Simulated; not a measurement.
# Ir4Si4Ti4, a composed functional: a self-consistent calculation at fixed positions

Program: an electronic-structure code (development build), plane waves with its own PAW datasets. The cell is a known structure type with other elements put in, then strained and with its atoms displaced. It was generated, and needn't be a real material.

## Input

Lengths are in Å, energies in eV and positions fractional. Keys for the starting density, mixing and convergence are left out.

```yaml
crystal:
  lattice:
    - [6.518241, -0.031458, -0.079733]
    - [-0.035903, 7.326661, -0.129113]
    - [-0.04759, -0.067521, 3.851997]
  atoms:
    - { symbol: Ir, position: [0.152794, 0.566571, 0.232779] }
    - { symbol: Ir, position: [0.860855, 0.444203, 0.733361] }
    - { symbol: Ir, position: [0.642013, 0.949668, 0.259667] }
    - { symbol: Ir, position: [0.337178, 0.059815, 0.796172] }
    - { symbol: Si, position: [0.775042, 0.627395, 0.254547] }
    - { symbol: Si, position: [0.25825, 0.377506, 0.735564] }
    - { symbol: Si, position: [0.268032, 0.873912, 0.24548] }
    - { symbol: Si, position: [0.738071, 0.120359, 0.731388] }
    - { symbol: Ti, position: [0.028977, 0.178846, 0.281049] }
    - { symbol: Ti, position: [0.998659, 0.811752, 0.753327] }
    - { symbol: Ti, position: [0.508116, 0.316991, 0.26985] }
    - { symbol: Ti, position: [0.483357, 0.668715, 0.719678] }
kpoints:
  mp_grid: { grid: [3, 3, 5], shift: [0.0, 0.5, 0.0] }
magnetization:
  spin_polarized: false
scf:
  occupations: { method: cold, width: 0.1072 }
  lower_state_search: "off"
hamiltonian:
  pseudopotentials: { kind: paw }
  xc:
    exchange: { pbe: { weight: 1.0, kappa: 0.953, mu: 0.2262 } }
    correlation: pbe
basis:
  ecutwfc: 420
```

## Result

- Free energy: -60373.6556 eV per cell, -5031.1380 eV per atom (its zero depends on the PAW datasets)
- Energy extrapolated to zero smearing: -60373.6551 eV per cell
- Valence electrons: 132
- k-points at the start of the run: 23
- Spin: not polarised

Electrons near each atom are the smooth valence density's integral over a sphere (radii in Å: Ir 1.40, Si 1.40, Ti 1.40). The spheres may overlap, only waves up to 11 Å⁻¹ are summed, and the values aren't ionic charges.

| Atom | Electrons |
|---|---|
| Ir 1 | 16.25 |
| Ir 2 | 16.17 |
| Ir 3 | 16.22 |
| Ir 4 | 16.26 |
| Si 5 | 3.90 |
| Si 6 | 3.98 |
| Si 7 | 4.14 |
| Si 8 | 3.94 |
| Ti 9 | 10.82 |
| Ti 10 | 10.89 |
| Ti 11 | 10.90 |
| Ti 12 | 10.83 |

Long-wave Fourier components of the smooth valence density, as its integral over the cell times exp(-iG·r), in electrons:

| h k l | d, Å | Re | Im |
|---|---|---|---|
| 0 1 0 | 7.323 | -0.48 | 0.07 |
| 1 0 0 | 6.516 | 0.63 | -4.35 |
| 1 -1 0 | 4.893 | -14.6 | -1.89 |
| 1 1 0 | 4.843 | -14.1 | 0.58 |
| 0 0 1 | 3.849 | -1.86 | -0.42 |
| 0 2 0 | 3.662 | 13.9 | -3.78 |
| 0 1 -1 | 3.458 | 11.6 | 2.84 |
| 0 1 1 | 3.359 | -5.79 | -1.05 |
| 1 0 -1 | 3.351 | -0.06 | -7.18 |
| 1 0 1 | 3.279 | -0.18 | -2.50 |
| 2 0 0 | 3.258 | 12.1 | -1.62 |
| 1 -2 0 | 3.206 | 18.4 | 1.82 |
| 1 2 0 | 3.178 | -20.9 | 1.12 |
| 1 1 -1 | 3.077 | -29.4 | 0.50 |

This state isn't known to be the ground state.
